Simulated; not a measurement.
# Sb4La8, PBEsol: a self-consistent calculation at fixed positions

Program: an electronic-structure code (development build), plane waves with its own PAW datasets. The cell is strained, with displaced atoms. It was generated, and needn't be a real material.

## Input

Lengths are in Å, energies in eV and positions fractional. Keys for the starting density, mixing and convergence are left out.

```yaml
crystal:
  lattice:
    - [0.078611, 9.336805, 0.012658]
    - [4.672329, 0.039305, 0.03439]
    - [2.249285, -2.326921, -9.042512]
  atoms:
    - { symbol: Sb, position: [0.935951, 0.136283, 0.729362] }
    - { symbol: Sb, position: [0.432265, 0.136278, 0.721342] }
    - { symbol: Sb, position: [0.56563, 0.864593, 0.276473] }
    - { symbol: Sb, position: [0.075618, 0.84564, 0.275953] }
    - { symbol: La, position: [0.247186, 0.998918, 0.011321] }
    - { symbol: La, position: [0.75376, 0.002218, 0.997981] }
    - { symbol: La, position: [0.996597, 0.503274, 0.00689] }
    - { symbol: La, position: [0.49538, 0.49056, 0.003024] }
    - { symbol: La, position: [0.830081, 0.318598, 0.352933] }
    - { symbol: La, position: [0.342274, 0.320671, 0.357121] }
    - { symbol: La, position: [0.644669, 0.70504, 0.627226] }
    - { symbol: La, position: [0.158898, 0.704628, 0.639924] }
kpoints:
  mp_grid: { grid: [2, 4, 2], shift: [0.5, 0.0, 0.5] }
magnetization:
  spin_polarized: false
scf:
  occupations: { method: cold, width: 0.1002 }
  lower_state_search: "off"
hamiltonian:
  pseudopotentials: { kind: paw }
  xc: pbesol
basis:
  ecutwfc: 420
```

## Result

- Free energy: -74933.3040 eV per cell, -6244.4420 eV per atom (its zero depends on the PAW datasets)
- Energy extrapolated to zero smearing: -74933.3065 eV per cell
- Valence electrons: 148
- k-points at the start of the run: 8
- Spin: not polarised

Electrons near each atom are the smooth valence density's integral over a sphere (radii in Å: Sb 1.40, La 1.40). The spheres may overlap, only waves up to 11 Å⁻¹ are summed, and the values aren't ionic charges.

| Atom | Electrons |
|---|---|
| Sb 1 | 13.19 |
| Sb 2 | 13.21 |
| Sb 3 | 13.25 |
| Sb 4 | 13.23 |
| La 5 | 8.35 |
| La 6 | 8.34 |
| La 7 | 8.35 |
| La 8 | 8.32 |
| La 9 | 8.15 |
| La 10 | 8.18 |
| La 11 | 8.16 |
| La 12 | 8.15 |

Long-wave Fourier components of the smooth valence density, as its integral over the cell times exp(-iG·r), in electrons:

| h k l | d, Å | Re | Im |
|---|---|---|---|
| 0 0 1 | 9.056 | 5.08 | -2.04 |
| 1 0 0 | 9.035 | -1.18 | -1.29 |
| 1 0 -1 | 7.395 | 2.45 | -0.34 |
| 1 0 1 | 5.716 | 1.92 | 0.70 |
| 0 1 0 | 4.540 | 20.0 | 1.17 |
| 1 0 -2 | 4.531 | 1.37 | 0.73 |
| 0 0 2 | 4.528 | -22.0 | -1.52 |
| 2 0 -1 | 4.523 | 17.8 | -0.49 |
| 2 0 0 | 4.517 | 19.6 | -0.90 |
| 0 1 1 | 4.507 | 17.5 | 1.00 |
| 1 1 0 | 4.185 | 0.85 | 0.89 |
| 1 -1 -1 | 4.117 | 1.85 | -2.14 |
| 1 1 1 | 3.954 | 1.17 | 0.93 |
| 1 -1 0 | 3.939 | -1.78 | -0.82 |

This state isn't known to be the ground state.
